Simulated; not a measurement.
# Mg2In4S8, PBE: a self-consistent calculation at fixed positions

Program: an electronic-structure code (development build), plane waves with its own PAW datasets. The cell is strained, with displaced atoms. It was generated, and needn't be a real material.

## Input

Lengths are in Å, energies in eV and positions fractional. Keys for the starting density, mixing and convergence are left out.

```yaml
crystal:
  lattice:
    - [-0.278045, 5.517609, 5.357764]
    - [5.141786, -0.138357, 5.218075]
    - [5.032151, 5.268286, -0.028722]
  atoms:
    - { symbol: Mg, position: [0.986301, 0.994511, 0.999847] }
    - { symbol: Mg, position: [0.256889, 0.25461, 0.229405] }
    - { symbol: In, position: [0.626327, 0.619226, 0.625047] }
    - { symbol: In, position: [0.130749, 0.615343, 0.619012] }
    - { symbol: In, position: [0.619382, 0.617363, 0.126226] }
    - { symbol: In, position: [0.616574, 0.150662, 0.618516] }
    - { symbol: S, position: [0.393818, 0.367728, 0.381559] }
    - { symbol: S, position: [0.420389, 0.866114, 0.862673] }
    - { symbol: S, position: [0.381949, 0.3875, 0.853206] }
    - { symbol: S, position: [0.860207, 0.41264, 0.874122] }
    - { symbol: S, position: [0.840465, 0.374387, 0.399346] }
    - { symbol: S, position: [0.868591, 0.858731, 0.862788] }
    - { symbol: S, position: [0.38826, 0.847322, 0.384424] }
    - { symbol: S, position: [0.87895, 0.873188, 0.389592] }
kpoints:
  mp_grid: { grid: [3, 3, 3], shift: [0.5, 0.5, 0.0] }
magnetization:
  spin_polarized: false
scf:
  occupations: { method: fermi_dirac, width: 0.1093 }
  lower_state_search: "off"
hamiltonian:
  pseudopotentials: { kind: paw }
  xc: pbe
basis:
  ecutwfc: 420
```

## Result

- Free energy: -33465.3390 eV per cell, -2390.3814 eV per atom (its zero depends on the PAW datasets)
- Energy extrapolated to zero smearing: -33465.3389 eV per cell
- Valence electrons: 120
- k-points at the start of the run: 14
- Spin: not polarised

Electrons near each atom are the smooth valence density's integral over a sphere (radii in Å: Mg 1.40, In 1.40, S 1.32). The spheres may overlap, only waves up to 11 Å⁻¹ are summed, and the values aren't ionic charges.

| Atom | Electrons |
|---|---|
| Mg 1 | 9.05 |
| Mg 2 | 9.08 |
| In 3 | 11.53 |
| In 4 | 11.47 |
| In 5 | 11.59 |
| In 6 | 11.60 |
| S 7 | 5.48 |
| S 8 | 5.41 |
| S 9 | 5.52 |
| S 10 | 5.47 |
| S 11 | 5.48 |
| S 12 | 5.44 |
| S 13 | 5.41 |
| S 14 | 5.40 |

Long-wave Fourier components of the smooth valence density, as its integral over the cell times exp(-iG·r), in electrons:

| h k l | d, Å | Re | Im |
|---|---|---|---|
| 1 0 0 | 6.407 | -11.2 | 9.96 |
| 0 1 0 | 6.186 | -11.5 | 7.09 |
| 0 0 1 | 6.025 | -8.45 | 8.39 |
| 1 1 1 | 5.975 | -9.83 | -8.82 |
| 1 0 1 | 5.450 | 0.23 | 0.06 |
| 1 1 0 | 5.300 | 2.05 | 1.89 |
| 0 1 1 | 5.214 | 0.88 | -0.60 |
| 1 -1 0 | 3.911 | 16.4 | -1.96 |
| 2 1 1 | 3.836 | 15.9 | 1.65 |
| 1 0 -1 | 3.776 | 15.8 | -0.15 |
| 0 1 -1 | 3.764 | 15.6 | 2.22 |
| 1 2 1 | 3.661 | 15.7 | 4.05 |
| 1 1 2 | 3.639 | 15.1 | 0.70 |
| 2 0 1 | 3.361 | 17.9 | 19.8 |

This state isn't known to be the ground state.
